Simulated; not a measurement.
# InHg2Cl6Na, PBE: a self-consistent calculation at fixed positions

Program: an electronic-structure code (development build), plane waves with its own PAW datasets. The cell is a known structure type with other elements put in, then strained and with its atoms displaced. It was generated, and needn't be a real material.

## Input

Lengths are in Å, energies in eV and positions fractional. Keys for the starting density, mixing and convergence are left out.

```yaml
crystal:
  lattice:
    - [-0.002193, 5.176552, 5.175726]
    - [5.18107, -0.005837, 5.17937]
    - [5.176206, 5.175333, -0.000974]
  atoms:
    - { symbol: In, position: [0.488743, 0.530917, 0.450671] }
    - { symbol: Hg, position: [0.246417, 0.272172, 0.222101] }
    - { symbol: Hg, position: [0.69687, 0.778643, 0.75135] }
    - { symbol: Cl, position: [0.731588, 0.284248, 0.255366] }
    - { symbol: Cl, position: [0.260817, 0.728406, 0.264355] }
    - { symbol: Cl, position: [0.222454, 0.763903, 0.782622] }
    - { symbol: Cl, position: [0.741058, 0.255872, 0.716273] }
    - { symbol: Cl, position: [0.296382, 0.267533, 0.708192] }
    - { symbol: Cl, position: [0.725527, 0.730222, 0.301411] }
    - { symbol: Na, position: [0.028049, 0.956626, 0.037275] }
kpoints:
  mp_grid: { grid: [3, 3, 3], shift: [0.0, 0.0, 0.0] }
magnetization:
  spin_polarized: false
scf:
  occupations: { method: methfessel_paxton, width: 0.2989 }
  lower_state_search: "off"
hamiltonian:
  pseudopotentials: { kind: paw }
  xc: pbe
basis:
  ecutwfc: 420
```

## Result

- Free energy: -41193.6788 eV per cell, -4119.3679 eV per atom (its zero depends on the PAW datasets)
- Energy extrapolated to zero smearing: -41193.6702 eV per cell
- Valence electrons: 104
- k-points at the start of the run: 14
- Spin: not polarised

Electrons near each atom are the smooth valence density's integral over a sphere (radii in Å: In 1.40, Hg 1.40, Cl 1.28, Na 1.40). The spheres may overlap, only waves up to 11 Å⁻¹ are summed, and the values aren't ionic charges.

| Atom | Electrons |
|---|---|
| In 1 | 11.83 |
| Hg 2 | 18.29 |
| Hg 3 | 18.27 |
| Cl 4 | 6.27 |
| Cl 5 | 6.40 |
| Cl 6 | 6.16 |
| Cl 7 | 6.11 |
| Cl 8 | 6.21 |
| Cl 9 | 6.25 |
| Na 10 | 8.46 |

Long-wave Fourier components of the smooth valence density, as its integral over the cell times exp(-iG·r), in electrons:

| h k l | d, Å | Re | Im |
|---|---|---|---|
| 0 1 0 | 5.986 | -5.40 | 4.11 |
| 1 0 0 | 5.980 | -11.3 | -2.88 |
| 0 0 1 | 5.978 | -3.53 | -4.91 |
| 1 1 1 | 5.977 | -3.35 | -2.94 |
| 0 1 1 | 5.180 | -3.83 | 8.07 |
| 1 0 1 | 5.179 | -4.14 | -9.32 |
| 1 1 0 | 5.178 | -3.31 | -0.06 |
| 1 -1 0 | 3.665 | 32.9 | 5.72 |
| 0 1 -1 | 3.663 | 33.5 | -8.06 |
| 1 2 1 | 3.663 | 35.8 | 3.85 |
| 1 0 -1 | 3.661 | 35.7 | -1.67 |
| 2 1 1 | 3.660 | 33.8 | 8.43 |
| 1 1 2 | 3.660 | 33.8 | 6.61 |
| 0 2 1 | 3.125 | -4.11 | 3.38 |

This state isn't known to be the ground state.
